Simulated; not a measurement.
# Tl4Si3, a composed functional: a self-consistent calculation at fixed positions

Program: an electronic-structure code (development build), plane waves with its own PAW datasets. The cell is a known structure type with other elements put in, at an estimated volume. It was generated, and needn't be a real material.

## Input

Lengths are in Å, energies in eV and positions fractional. Keys for the starting density, mixing and convergence are left out.

```yaml
crystal:
  lattice:
    - [1.92968, 3.342299, 0.0]
    - [-1.92968, 3.342299, 0.0]
    - [0.0, -2.228199, 12.148456]
  atoms:
    - { symbol: Tl, position: [0.142, 0.142, 0.426] }
    - { symbol: Tl, position: [0.858, 0.858, 0.574] }
    - { symbol: Tl, position: [0.287, 0.287, 0.861] }
    - { symbol: Tl, position: [0.713, 0.713, 0.139] }
    - { symbol: Si, position: [0.0, 0.0, 0.0] }
    - { symbol: Si, position: [0.426, 0.426, 0.278] }
    - { symbol: Si, position: [0.574, 0.574, 0.722] }
kpoints:
  mp_grid: { grid: [3, 3, 1], shift: [0, 0, 0] }
magnetization:
  spin_polarized: false
scf:
  occupations: { method: fermi_dirac, width: 0.0542 }
hamiltonian:
  pseudopotentials: { kind: paw }
  xc: { preset: r2scan0, exx: 0.095 }
basis:
  ecutwfc: 500
```

## Result

The hybrid ran on the mesh above. Its free energy and density were then corrected to a 5×5×2 mesh, by adding the change that an r2SCAN run showed between the two meshes.

- Free energy: -47742.4850 eV per cell, -6820.3550 eV per atom (its zero depends on the PAW datasets)
- Valence electrons: 64
- k-points at the start of the run: 4
- Spin: not polarised

Electrons near each atom are the smooth valence density's integral over a sphere (radii in Å: Tl 1.40, Si 1.40). The spheres may overlap, only waves up to 11 Å⁻¹ are summed, and the values aren't ionic charges.

| Atom | Electrons |
|---|---|
| Tl 1 | 11.43 |
| Tl 2 | 11.43 |
| Tl 3 | 11.43 |
| Tl 4 | 11.43 |
| Si 5 | 3.10 |
| Si 6 | 3.07 |
| Si 7 | 3.07 |

Long-wave Fourier components of the smooth valence density, as its integral over the cell times exp(-iG·r), in electrons:

| h k l | d, Å | Re | Im |
|---|---|---|---|
| 0 0 1 | 12.149 | -3.84 | 0.00 |
| 0 0 2 | 6.074 | 6.62 | 0.00 |
| 0 0 3 | 4.050 | -14.7 | 0.00 |
| 0 1 0 | 3.328 | 5.03 | 0.00 |
| 1 0 0 | 3.328 | 5.03 | 0.00 |
| 1 1 -1 | 3.328 | 5.03 | 0.00 |
| 0 1 -1 | 3.288 | -13.9 | 0.00 |
| 1 0 -1 | 3.288 | -13.9 | 0.00 |
| 1 1 0 | 3.288 | -13.9 | 0.00 |
| 0 1 1 | 3.138 | -4.01 | 0.00 |
| 1 0 1 | 3.138 | -4.01 | 0.00 |
| 1 1 -2 | 3.138 | -4.02 | 0.00 |
| 0 1 -2 | 3.038 | -13.8 | 0.00 |
| 1 0 -2 | 3.038 | -13.8 | 0.00 |

This state isn't known to be the ground state.
